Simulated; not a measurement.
# Ni4B4Ca3C3, PBE: a self-consistent calculation at fixed positions

Program: an electronic-structure code (development build), plane waves with its own PAW datasets. The cell is disordered. It was generated, and needn't be a real material.

## Input

Lengths are in Å, energies in eV and positions fractional. Keys for the starting density, mixing and convergence are left out.

```yaml
crystal:
  lattice:
    - [5.136835, -0.497539, -0.874591]
    - [0.336975, 5.399822, 0.888961]
    - [0.440861, -0.246572, 6.143306]
  atoms:
    - { symbol: Ni, position: [0.198374, 0.476704, 0.481785] }
    - { symbol: Ni, position: [0.321994, 0.237314, 0.820242] }
    - { symbol: Ni, position: [0.473979, 0.262058, 0.298326] }
    - { symbol: Ni, position: [0.067628, 0.309163, 0.101495] }
    - { symbol: B, position: [0.756868, 0.760669, 0.941066] }
    - { symbol: B, position: [0.049776, 0.971963, 0.940621] }
    - { symbol: B, position: [0.054693, 0.779093, 0.711717] }
    - { symbol: B, position: [0.649805, 0.131574, 0.039487] }
    - { symbol: Ca, position: [0.915526, 0.859731, 0.308926] }
    - { symbol: C, position: [0.746176, 0.497467, 0.150586] }
    - { symbol: C, position: [0.867918, 0.276942, 0.376204] }
    - { symbol: C, position: [0.039131, 0.103266, 0.601644] }
    - { symbol: Ca, position: [0.784736, 0.405086, 0.717318] }
    - { symbol: Ca, position: [0.488536, 0.869147, 0.603912] }
kpoints:
  mp_grid: { grid: [4, 4, 3], shift: [0.5, 0.0, 0.0] }
magnetization:
  spin_polarized: false
scf:
  occupations: { method: fermi_dirac }
  lower_state_search: "off"
hamiltonian:
  pseudopotentials: { kind: paw }
  xc: pbe
basis:
  ecutwfc: 420
```

## Result

- Free energy: -30174.0645 eV per cell, -2155.2903 eV per atom (its zero depends on the PAW datasets)
- Energy extrapolated to zero smearing: -30173.9526 eV per cell
- Valence electrons: 126
- k-points at the start of the run: 24
- Spin: not polarised

Electrons near each atom are the smooth valence density's integral over a sphere (radii in Å: Ni 1.38, B 1.15, Ca 1.40, C 1.06). The spheres may overlap, only waves up to 11 Å⁻¹ are summed, and the values aren't ionic charges.

| Atom | Electrons |
|---|---|
| Ni 1 | 17.83 |
| Ni 2 | 17.95 |
| Ni 3 | 17.90 |
| Ni 4 | 17.99 |
| B 5 | 2.79 |
| B 6 | 2.80 |
| B 7 | 2.79 |
| B 8 | 2.56 |
| Ca 9 | 9.02 |
| C 10 | 3.62 |
| C 11 | 3.75 |
| C 12 | 3.73 |
| Ca 13 | 9.01 |
| Ca 14 | 8.76 |

Long-wave Fourier components of the smooth valence density, as its integral over the cell times exp(-iG·r), in electrons:

| h k l | d, Å | Re | Im |
|---|---|---|---|
| 0 0 1 | 6.092 | -9.24 | -6.70 |
| 0 1 0 | 5.432 | -14.9 | -44.7 |
| 1 0 0 | 5.206 | 5.98 | -20.6 |
| 0 1 1 | 4.324 | -0.70 | -7.69 |
| 1 0 -1 | 4.137 | 0.98 | 11.5 |
| 1 -1 0 | 3.855 | 12.8 | 2.50 |
| 0 1 -1 | 3.829 | 14.6 | -17.3 |
| 1 0 1 | 3.800 | 13.4 | -0.14 |
| 1 1 0 | 3.669 | -28.1 | 14.5 |
| 1 -1 -1 | 3.503 | 7.80 | -5.75 |
| 1 1 1 | 3.174 | 7.97 | -21.7 |
| 1 1 -1 | 3.113 | -21.7 | -12.6 |
| 1 -1 1 | 3.057 | 13.3 | -6.64 |
| 0 0 2 | 3.046 | -8.68 | 2.82 |

This state isn't known to be the ground state.
